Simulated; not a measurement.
# OsSc, r2SCAN: a self-consistent calculation at fixed positions

Program: an electronic-structure code (development build), plane waves with its own PAW datasets. The system is an isolated atom, molecule or cluster in a periodic box.

## Input

Lengths are in Å, energies in eV and positions fractional. Keys for the starting density, mixing and convergence are left out.

```yaml
crystal:
  lattice:
    - [8.347326, 0.0, 0.0]
    - [0.0, 10.700511, 0.0]
    - [0.0, 0.0, 8.400251]
  atoms:
    - { symbol: Os, position: [0.517153869, 0.361336342, 0.520894651], spin: 4.0 }
    - { symbol: Sc, position: [0.482846131, 0.638663658, 0.479105349], spin: -1.0 }
kpoints:
  mp_grid: { grid: [1, 1, 1], shift: [0.0, 0.0, 0.0] }
magnetization:
  spin_polarized: true
scf:
  occupations: { method: cold, width: 0.0178 }
hamiltonian:
  pseudopotentials: { kind: paw }
  xc: r2scan
basis:
  ecutwfc: 500
```

## Result

- Free energy: -13528.1619 eV per cell, -6764.0810 eV per atom (its zero depends on the PAW datasets)
- Energy extrapolated to zero smearing: -13528.1619 eV per cell
- Valence electrons: 27
- k-points at the start of the run: 1
- Spin: collinear
- Total spin moment of the cell: about 1.0 μB

Electrons near each atom are the smooth valence density's integral over a sphere (radii in Å: Os 1.40, Sc 1.40). The spheres may overlap, only waves up to 11 Å⁻¹ are summed, and the values aren't ionic charges. The spin moments are the program's own, from other spheres that don't overlap.

| Atom | Electrons | Spin moment, μB |
|---|---|---|
| Os 1 | 14.27 | 2.70 |
| Sc 2 | 9.32 | -1.12 |

Long-wave Fourier components of the smooth valence density, as its integral over the cell times exp(-iG·r), in electrons:

| h k l | d, Å | Re | Im |
|---|---|---|---|
| 0 1 0 | 10.700 | -16.6 | -3.94 |
| 0 0 1 | 8.400 | -24.5 | 0.67 |
| 1 0 0 | 8.347 | -24.5 | 0.55 |
| 0 1 1 | 6.607 | 17.4 | 3.27 |
| 0 1 -1 | 6.607 | 12.8 | 4.06 |
| 1 1 0 | 6.582 | 17.1 | 3.35 |
| 1 -1 0 | 6.582 | 13.2 | -4.00 |
| 1 0 1 | 5.921 | 22.1 | -1.13 |
| 1 0 -1 | 5.921 | 22.7 | 0.11 |
| 0 2 0 | 5.350 | -3.40 | 4.24 |
| 1 1 1 | 5.181 | -17.6 | -2.68 |
| 1 1 -1 | 5.181 | -13.7 | -3.50 |
| 1 -1 1 | 5.181 | -9.83 | 3.98 |
| 1 -1 -1 | 5.181 | -14.5 | 3.37 |

A later search on this cell and these settings reached a state 23 meV per atom lower, so the state above isn't the ground state.
